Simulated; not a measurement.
# LuS, a composed functional: a self-consistent calculation at fixed positions

Program: an electronic-structure code (development build), plane waves with its own PAW datasets. The cell is a known structure type with other elements put in, then strained and with its atoms displaced. It was generated, and needn't be a real material.

## Input

Lengths are in Å, energies in eV and positions fractional. Keys for the starting density, mixing and convergence are left out.

```yaml
crystal:
  lattice:
    - [0.028874, 2.721543, 2.685148]
    - [2.78823, -0.006944, 2.720967]
    - [2.763184, 2.732316, 0.018102]
  atoms:
    - { symbol: Lu, position: [0.493092, 0.447333, 0.510341] }
    - { symbol: S, position: [0.934008, 0.041286, 0.065856] }
kpoints:
  mp_grid: { grid: [6, 6, 6], shift: [0.5, 0.5, 0.0] }
magnetization:
  spin_polarized: false
scf:
  occupations: { method: fermi_dirac }
  lower_state_search: "off"
hamiltonian:
  pseudopotentials: { kind: paw }
  xc: { exchange: slater, correlation: pbe }
basis:
  ecutwfc: 420
```

## Result

- Free energy: -15266.5492 eV per cell, -7633.2746 eV per atom (its zero depends on the PAW datasets)
- Energy extrapolated to zero smearing: -15266.5298 eV per cell
- Valence electrons: 31
- k-points at the start of the run: 108
- Spin: not polarised

Electrons near each atom are the smooth valence density's integral over a sphere (radii in Å: Lu 1.40, S 1.32). The spheres may overlap, only waves up to 11 Å⁻¹ are summed, and the values aren't ionic charges.

| Atom | Electrons |
|---|---|
| Lu 1 | 23.10 |
| S 2 | 5.49 |

Long-wave Fourier components of the smooth valence density, as the integral over the cell of the density times exp(-iG·r), in electrons:

| h k l | d, Å | Re | Im |
|---|---|---|---|
| 0 1 0 | 3.176 | -14.0 | -6.56 |
| 1 1 1 | 3.165 | -14.1 | -6.18 |
| 0 0 1 | 3.138 | -15.0 | -0.02 |
| 1 0 0 | 3.121 | -15.0 | 0.39 |
| 0 1 1 | 2.761 | 17.4 | 2.93 |
| 1 0 1 | 2.730 | 18.4 | -0.35 |
| 1 1 0 | 2.694 | 17.0 | 6.19 |
| 1 2 1 | 1.947 | 10.4 | 6.89 |
| 1 1 2 | 1.943 | 12.3 | 2.49 |
| 1 -1 0 | 1.940 | 12.1 | -2.99 |
| 0 1 -1 | 1.924 | 11.8 | 4.74 |
| 2 1 1 | 1.911 | 11.9 | 4.22 |
| 1 0 -1 | 1.909 | 12.2 | 1.75 |
| 0 2 1 | 1.669 | -8.29 | -5.78 |

This state isn't known to be the ground state.
